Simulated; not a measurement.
# Ag6Bi4, a composed functional: a self-consistent calculation at fixed positions

Program: an electronic-structure code (development build), plane waves with its own PAW datasets. The cell is a known structure type with other elements put in, at an estimated volume. It was generated, and needn't be a real material.

## Input

Lengths are in Å, energies in eV and positions fractional. Keys for the starting density, mixing and convergence are left out.

```yaml
crystal:
  lattice:
    - [8.119881, 0.0, 0.0]
    - [0.0, 8.119881, 0.0]
    - [0.0, 0.0, 4.33297]
  atoms:
    - { symbol: Ag, position: [0.173, 0.673, 0.5] }
    - { symbol: Ag, position: [0.327, 0.173, 0.5] }
    - { symbol: Ag, position: [0.827, 0.327, 0.5] }
    - { symbol: Ag, position: [0.673, 0.827, 0.5] }
    - { symbol: Bi, position: [0.377, 0.877, 0.0] }
    - { symbol: Bi, position: [0.123, 0.377, 0.0] }
    - { symbol: Bi, position: [0.623, 0.123, 0.0] }
    - { symbol: Bi, position: [0.877, 0.623, 0.0] }
    - { symbol: Ag, position: [0.0, 0.0, 0.0] }
    - { symbol: Ag, position: [0.5, 0.5, 0.0] }
kpoints:
  mp_grid: { grid: [3, 3, 4], shift: [0.5, 0.5, 0.0] }
magnetization:
  spin_polarized: false
scf:
  occupations: { method: fermi_dirac, width: 0.0561 }
  lower_state_search: "off"
hamiltonian:
  pseudopotentials: { kind: paw }
  xc: { exchange: { slater: 0.64, rpw86: 0.36 }, correlation: pbe }
basis:
  ecutwfc: 420
```

## Result

- Free energy: -93586.6551 eV per cell, -9358.6655 eV per atom (its zero depends on the PAW datasets)
- Energy extrapolated to zero smearing: -93586.6311 eV per cell
- Valence electrons: 174
- k-points at the start of the run: 9
- Spin: not polarised

Electrons near each atom are the smooth valence density's integral over a sphere (radii in Å: Ag 1.40, Bi 1.40). The spheres may overlap, only waves up to 11 Å⁻¹ are summed, and the values aren't ionic charges.

| Atom | Electrons |
|---|---|
| Ag 1 | 17.84 |
| Ag 2 | 17.84 |
| Ag 3 | 17.84 |
| Ag 4 | 17.84 |
| Bi 5 | 12.78 |
| Bi 6 | 12.78 |
| Bi 7 | 12.78 |
| Bi 8 | 12.78 |
| Ag 9 | 17.79 |
| Ag 10 | 17.79 |

Long-wave Fourier components of the smooth valence density, as its integral over the cell times exp(-iG·r), in electrons:

| h k l | d, Å | Re | Im |
|---|---|---|---|
| 1 1 0 | 5.742 | -5.99 | 0.00 |
| 1 -1 0 | 5.742 | -5.99 | 0.00 |
| 0 0 1 | 4.333 | 11.7 | 0.00 |
| 0 2 0 | 4.060 | -3.02 | 0.00 |
| 2 0 0 | 4.060 | -3.02 | 0.00 |
| 1 2 0 | 3.631 | -15.1 | 0.00 |
| 1 -2 0 | 3.631 | 15.1 | 0.00 |
| 2 1 0 | 3.631 | 15.1 | 0.00 |
| 2 -1 0 | 3.631 | -15.1 | 0.00 |
| 1 1 1 | 3.459 | 21.1 | 0.00 |
| 1 1 -1 | 3.459 | 21.1 | 0.00 |
| 1 -1 1 | 3.459 | 21.1 | 0.00 |
| 1 -1 -1 | 3.459 | 21.1 | 0.00 |
| 0 2 1 | 2.963 | 54.1 | 0.00 |

This state isn't known to be the ground state.
